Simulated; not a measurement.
# Nb4Pt2, PBE0: a self-consistent calculation at fixed positions

Program: an electronic-structure code (development build), plane waves with its own PAW datasets. The cell is a known structure type with other elements put in, then strained and with its atoms displaced. It was generated, and needn't be a real material.

## Input

Lengths are in Å, energies in eV and positions fractional. Keys for the starting density, mixing and convergence are left out.

```yaml
crystal:
  lattice:
    - [0.044973, 0.047696, 4.968363]
    - [3.213966, -3.109697, 2.482445]
    - [3.174133, 3.114836, -2.4251]
  atoms:
    - { symbol: Nb, position: [0.620092, 0.542396, 0.805532] }
    - { symbol: Nb, position: [0.16336, 0.232003, 0.513884] }
    - { symbol: Nb, position: [0.366484, 0.484036, 0.152621] }
    - { symbol: Nb, position: [0.895285, 0.815509, 0.52169] }
    - { symbol: Pt, position: [0.245094, 0.000337, 0.016863] }
    - { symbol: Pt, position: [0.747157, 0.997155, 0.999629] }
kpoints:
  mp_grid: { grid: [3, 2, 2], shift: [0, 0, 0] }
magnetization:
  spin_polarized: false
scf:
  occupations: { method: fermi_dirac, width: 0.0424 }
hamiltonian:
  pseudopotentials: { kind: paw }
  xc: pbe0
basis:
  ecutwfc: 420
```

## Result

The hybrid ran on the mesh above. Its free energy and density were then corrected to a 5×4×4 mesh, by adding the change that a PBE run showed between the two meshes.

- Free energy: -43261.8305 eV per cell, -7210.3051 eV per atom (its zero depends on the PAW datasets)
- Valence electrons: 88
- k-points at the start of the run: 8
- Spin: not polarised

Electrons near each atom are the smooth valence density's integral over a sphere (radii in Å: Nb 1.40, Pt 1.40). The spheres may overlap, only waves up to 11 Å⁻¹ are summed, and the values aren't ionic charges.

| Atom | Electrons |
|---|---|
| Nb 1 | 11.47 |
| Nb 2 | 11.42 |
| Nb 3 | 11.50 |
| Nb 4 | 11.50 |
| Pt 5 | 17.71 |
| Pt 6 | 17.73 |

Long-wave Fourier components of the smooth valence density, as the integral over the cell of the density times exp(-iG·r), in electrons:

| h k l | d, Å | Re | Im |
|---|---|---|---|
| 0 0 1 | 4.478 | 18.1 | 1.82 |
| 0 1 0 | 4.472 | 14.6 | 1.06 |
| 1 1 0 | 3.956 | 0.56 | 2.77 |
| 1 0 0 | 3.931 | -0.57 | -2.66 |
| 1 0 -1 | 3.887 | -4.25 | 0.47 |
| 1 1 -1 | 3.858 | 2.79 | -0.66 |
| 0 1 1 | 3.194 | 9.98 | -0.40 |
| 0 1 -1 | 3.136 | 15.1 | 2.38 |
| 1 1 1 | 2.497 | 14.5 | -1.47 |
| 2 1 -1 | 2.483 | 2.04 | -7.42 |
| 1 0 1 | 2.477 | -17.6 | 0.41 |
| 1 2 0 | 2.476 | -13.1 | 5.08 |
| 1 -1 -1 | 2.461 | -9.42 | -0.64 |
| 1 -1 0 | 2.458 | 17.9 | 0.74 |

This state isn't known to be the ground state.
